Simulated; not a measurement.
# Cd2Pd2, a composed functional: a self-consistent calculation at fixed positions

Program: an electronic-structure code (development build), plane waves with its own PAW datasets. The cell is strained, with displaced atoms. It was generated, and needn't be a real material.

## Input

Lengths are in Å, energies in eV and positions fractional. Keys for the starting density, mixing and convergence are left out.

```yaml
crystal:
  lattice:
    - [5.98658, -0.03649, 0.076668]
    - [-0.018245, 3.086362, 0.00389]
    - [0.045974, 0.004666, 3.546751]
  atoms:
    - { symbol: Cd, position: [0.980024, 0.937404, 0.03535] }
    - { symbol: Cd, position: [0.523045, 0.028198, 0.052916] }
    - { symbol: Pd, position: [0.227129, 0.45772, 0.54427] }
    - { symbol: Pd, position: [0.762755, 0.3968, 0.431997] }
kpoints:
  mp_grid: { grid: [2, 4, 4], shift: [0, 0, 0] }
magnetization:
  spin_polarized: false
scf:
  occupations: { method: fermi_dirac, width: 0.017 }
hamiltonian:
  pseudopotentials: { kind: paw }
  xc:
    exchange: pbe
    correlation: pbe
    exx: { coeff: 0.381, omega: 0.156 }
basis:
  ecutwfc: 420
```

## Result

The hybrid ran on the mesh above. Its free energy and density were then corrected to a 3×6×5 mesh, by adding the change that a PBE run showed between the two meshes.

- Free energy: -30474.0654 eV per cell, -7618.5164 eV per atom (its zero depends on the PAW datasets)
- Valence electrons: 76
- k-points at the start of the run: 20
- Spin: not polarised

Electrons near each atom are the smooth valence density's integral over a sphere (radii in Å: Cd 1.40, Pd 1.40). The spheres may overlap, only waves up to 11 Å⁻¹ are summed, and the values aren't ionic charges.

| Atom | Electrons |
|---|---|
| Cd 1 | 19.14 |
| Cd 2 | 19.04 |
| Pd 3 | 17.35 |
| Pd 4 | 17.75 |

Long-wave Fourier components of the smooth valence density, as its integral over the cell times exp(-iG·r), in electrons:

| h k l | d, Å | Re | Im |
|---|---|---|---|
| 1 0 0 | 5.985 | 3.65 | 4.92 |
| 0 0 1 | 3.546 | 3.91 | -10.0 |
| 0 1 0 | 3.086 | 5.08 | -7.58 |
| 1 0 1 | 3.086 | 7.21 | 5.61 |
| 1 0 -1 | 3.017 | -11.1 | 2.56 |
| 2 0 0 | 2.992 | 3.15 | -1.97 |
| 1 -1 0 | 2.756 | -6.39 | -1.05 |
| 1 1 0 | 2.730 | 0.52 | 11.0 |
| 0 1 1 | 2.331 | 33.8 | 4.45 |
| 0 1 -1 | 2.325 | 36.4 | 14.7 |
| 2 0 1 | 2.317 | 37.6 | -3.52 |
| 2 0 -1 | 2.258 | 34.8 | 5.11 |
| 1 -1 1 | 2.186 | -1.54 | -1.49 |
| 1 1 1 | 2.178 | -4.28 | 5.44 |

This state isn't known to be the ground state.
